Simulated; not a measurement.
# Lu2S3Rb2, r2SCAN: a self-consistent calculation at fixed positions

Program: an electronic-structure code (development build), plane waves with its own PAW datasets. The cell is a crystal's, with a point defect. It was generated, and needn't be a real material.

## Input

Lengths are in Å, energies in eV and positions fractional. Keys for the starting density, mixing and convergence are left out.

```yaml
crystal:
  lattice:
    - [5.874593, 3.392125, -0.044997]
    - [-2.019024, 3.497479, -0.045403]
    - [0.0308, -2.413872, 7.508623]
  atoms:
    - { symbol: Lu, position: [0.245046, 0.736797, 0.490688] }
    - { symbol: Lu, position: [0.759701, 0.281051, 0.511365] }
    - { symbol: S, position: [0.622746, 0.864159, 0.674968] }
    - { symbol: S, position: [0.398452, 0.179425, 0.323012] }
    - { symbol: S, position: [0.861714, 0.615405, 0.299402] }
    - { symbol: Rb, position: [0.004496, 0.026103, 0.988043] }
    - { symbol: Rb, position: [0.491712, 0.482727, 0.985678] }
kpoints:
  mp_grid: { grid: [3, 5, 3], shift: [0.0, 0.5, 0.5] }
magnetization:
  spin_polarized: false
scf:
  occupations: { method: fermi_dirac, width: 0.0528 }
  lower_state_search: "off"
hamiltonian:
  pseudopotentials: { kind: paw }
  xc: r2scan
total_charge: -2
basis:
  ecutwfc: 500
```

## Result

- Free energy: -38753.4861 eV per cell, -5536.2123 eV per atom (its zero depends on the PAW datasets)
- Energy extrapolated to zero smearing: -38753.4653 eV per cell
- Valence electrons: 88
- k-points at the start of the run: 23
- Spin: not polarised

Electrons near each atom are the smooth valence density's integral over a sphere (radii in Å: Lu 1.40, S 1.32, Rb 1.40). The spheres may overlap, only waves up to 11 Å⁻¹ are summed, and the values aren't ionic charges.

| Atom | Electrons |
|---|---|
| Lu 1 | 22.92 |
| Lu 2 | 23.02 |
| S 3 | 5.56 |
| S 4 | 5.53 |
| S 5 | 5.50 |
| Rb 6 | 7.56 |
| Rb 7 | 7.56 |

Long-wave Fourier components of the smooth valence density, as its integral over the cell times exp(-iG·r), in electrons:

| h k l | d, Å | Re | Im |
|---|---|---|---|
| 0 0 1 | 7.476 | -37.4 | -3.45 |
| 1 0 0 | 6.694 | -2.30 | 3.77 |
| 1 0 -1 | 5.446 | 4.94 | 0.67 |
| 1 0 1 | 4.628 | -4.28 | -3.90 |
| 0 1 -1 | 3.921 | 5.04 | -5.52 |
| 0 1 0 | 3.876 | -4.20 | 0.66 |
| 0 0 2 | 3.738 | 40.7 | 3.19 |
| 1 0 -2 | 3.516 | -3.92 | -3.38 |
| 1 1 -1 | 3.442 | -24.4 | -1.71 |
| 1 -1 0 | 3.422 | -26.2 | -4.28 |
| 2 0 0 | 3.347 | -26.4 | 4.14 |
| 1 -1 1 | 3.327 | 36.5 | 2.75 |
| 1 1 0 | 3.290 | 35.5 | -1.99 |
| 2 0 -1 | 3.258 | 36.3 | -1.86 |

This state isn't known to be the ground state.
